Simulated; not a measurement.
# Fe3As3Mn3, PBE: a self-consistent calculation at fixed positions

Program: an electronic-structure code (development build), plane waves with its own PAW datasets. The cell is strained, with displaced atoms. It was generated, and needn't be a real material.

## Input

Lengths are in Å, energies in eV and positions fractional. Keys for the starting density, mixing and convergence are left out.

```yaml
crystal:
  lattice:
    - [6.180128, 0.020932, 0.044]
    - [-3.071936, 5.249508, -0.122886]
    - [0.024898, -0.065919, 3.392768]
  atoms:
    - { symbol: Fe, position: [0.284523, 0.018102, 0.970789] }
    - { symbol: Fe, position: [0.697951, 0.728141, 0.987943] }
    - { symbol: Fe, position: [0.012148, 0.305009, 0.00275] }
    - { symbol: As, position: [0.352344, 0.701406, 0.00566] }
    - { symbol: As, position: [0.681922, 0.379416, 0.002271] }
    - { symbol: As, position: [0.997967, 0.94965, 0.527033] }
    - { symbol: Mn, position: [0.574547, 0.004995, 0.503431] }
    - { symbol: Mn, position: [0.440322, 0.460197, 0.446824] }
    - { symbol: Mn, position: [0.020805, 0.584798, 0.522999] }
kpoints:
  mp_grid: { grid: [4, 4, 5], shift: [0.0, 0.5, 0.5] }
magnetization:
  spin_polarized: false
scf:
  occupations: { method: fermi_dirac }
  lower_state_search: "off"
hamiltonian:
  pseudopotentials: { kind: paw }
  xc: pbe
basis:
  ecutwfc: 420
```

## Result

- Free energy: -39702.9550 eV per cell, -4411.4394 eV per atom (its zero depends on the PAW datasets)
- Energy extrapolated to zero smearing: -39702.6688 eV per cell
- Valence electrons: 138
- k-points at the start of the run: 40
- Spin: not polarised

Electrons near each atom are the smooth valence density's integral over a sphere (radii in Å: Fe 1.40, As 1.40, Mn 1.40). The spheres may overlap, only waves up to 11 Å⁻¹ are summed, and the values aren't ionic charges.

| Atom | Electrons |
|---|---|
| Fe 1 | 16.46 |
| Fe 2 | 16.98 |
| Fe 3 | 16.08 |
| As 4 | 15.34 |
| As 5 | 14.99 |
| As 6 | 14.66 |
| Mn 7 | 14.80 |
| Mn 8 | 14.95 |
| Mn 9 | 15.06 |

Long-wave Fourier components of the smooth valence density, as its integral over the cell times exp(-iG·r), in electrons:

| h k l | d, Å | Re | Im |
|---|---|---|---|
| 1 0 0 | 5.344 | -4.63 | -0.53 |
| 1 -1 0 | 5.311 | -1.66 | -1.29 |
| 0 1 0 | 5.257 | -4.57 | 9.59 |
| 0 0 1 | 3.391 | 14.7 | 2.45 |
| 2 -1 0 | 3.090 | -2.01 | 6.92 |
| 1 1 0 | 3.058 | 0.60 | -13.1 |
| 1 -2 0 | 3.039 | 4.21 | -14.0 |
| 0 1 -1 | 2.901 | -3.17 | -9.54 |
| 1 -1 1 | 2.900 | 1.37 | -0.45 |
| 1 0 -1 | 2.872 | -6.28 | -5.23 |
| 1 0 1 | 2.854 | -6.48 | 5.57 |
| 1 -1 -1 | 2.817 | -5.80 | 4.28 |
| 0 1 1 | 2.800 | -8.29 | 2.46 |
| 2 0 0 | 2.672 | 15.1 | -5.26 |

This state isn't known to be the ground state.
